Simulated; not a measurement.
# NaBiCs2Cl6, r2SCAN: a self-consistent calculation at fixed positions

Program: an electronic-structure code (development build), plane waves with its own PAW datasets. The cell is strained, with displaced atoms. It was generated, and needn't be a real material.

## Input

Lengths are in Å, energies in eV and positions fractional. Keys for the starting density, mixing and convergence are left out.

```yaml
crystal:
  lattice:
    - [-0.050911, 5.514758, 5.550511]
    - [5.492652, 0.083904, 5.415696]
    - [5.629695, 5.516986, -0.053139]
  atoms:
    - { symbol: Na, position: [0.978264, 0.028592, 0.002609] }
    - { symbol: Bi, position: [0.520103, 0.50929, 0.481946] }
    - { symbol: Cs, position: [0.247435, 0.30691, 0.229921] }
    - { symbol: Cs, position: [0.750837, 0.76338, 0.74608] }
    - { symbol: Cl, position: [0.758145, 0.24521, 0.253666] }
    - { symbol: Cl, position: [0.247937, 0.721471, 0.268278] }
    - { symbol: Cl, position: [0.238271, 0.772017, 0.73566] }
    - { symbol: Cl, position: [0.745653, 0.24914, 0.762783] }
    - { symbol: Cl, position: [0.255889, 0.220823, 0.760875] }
    - { symbol: Cl, position: [0.766372, 0.725952, 0.261897] }
kpoints:
  mp_grid: { grid: [3, 3, 3], shift: [0.0, 0.0, 0.0] }
magnetization:
  spin_polarized: false
scf:
  occupations: { method: fermi_dirac, width: 0.0638 }
  lower_state_search: "off"
hamiltonian:
  pseudopotentials: { kind: paw }
  xc: r2scan
basis:
  ecutwfc: 500
```

## Result

- Free energy: -31790.8849 eV per cell, -3179.0885 eV per atom (its zero depends on the PAW datasets)
- Energy extrapolated to zero smearing: -31790.8849 eV per cell
- Valence electrons: 84
- k-points at the start of the run: 14
- Spin: not polarised

Electrons near each atom are the smooth valence density's integral over a sphere (radii in Å: Na 1.40, Bi 1.40, Cs 1.40, Cl 1.28). The spheres may overlap, only waves up to 11 Å⁻¹ are summed, and the values aren't ionic charges.

| Atom | Electrons |
|---|---|
| Na 1 | 8.30 |
| Bi 2 | 12.49 |
| Cs 3 | 6.67 |
| Cs 4 | 6.67 |
| Cl 5 | 6.22 |
| Cl 6 | 6.21 |
| Cl 7 | 6.18 |
| Cl 8 | 6.22 |
| Cl 9 | 6.20 |
| Cl 10 | 6.24 |

Long-wave Fourier components of the smooth valence density, as the integral over the cell of the density times exp(-iG·r), in electrons:

| h k l | d, Å | Re | Im |
|---|---|---|---|
| 0 0 1 | 6.449 | -4.50 | -1.28 |
| 1 0 0 | 6.447 | -3.07 | 2.47 |
| 1 1 1 | 6.370 | -2.29 | 0.23 |
| 0 1 0 | 6.241 | -5.93 | -0.58 |
| 0 1 1 | 5.584 | 18.9 | 2.21 |
| 1 1 0 | 5.507 | 19.0 | -0.22 |
| 1 0 1 | 5.473 | 18.7 | -0.41 |
| 1 0 -1 | 3.989 | 16.2 | -0.56 |
| 1 1 2 | 3.940 | 16.6 | -0.60 |
| 2 1 1 | 3.912 | 16.2 | -2.47 |
| 1 -1 0 | 3.878 | 15.6 | 1.46 |
| 1 2 1 | 3.856 | 15.3 | -6.29 |
| 0 1 -1 | 3.853 | 15.9 | -10.2 |
| 0 1 2 | 3.399 | -1.06 | -2.95 |

This state isn't known to be the ground state.
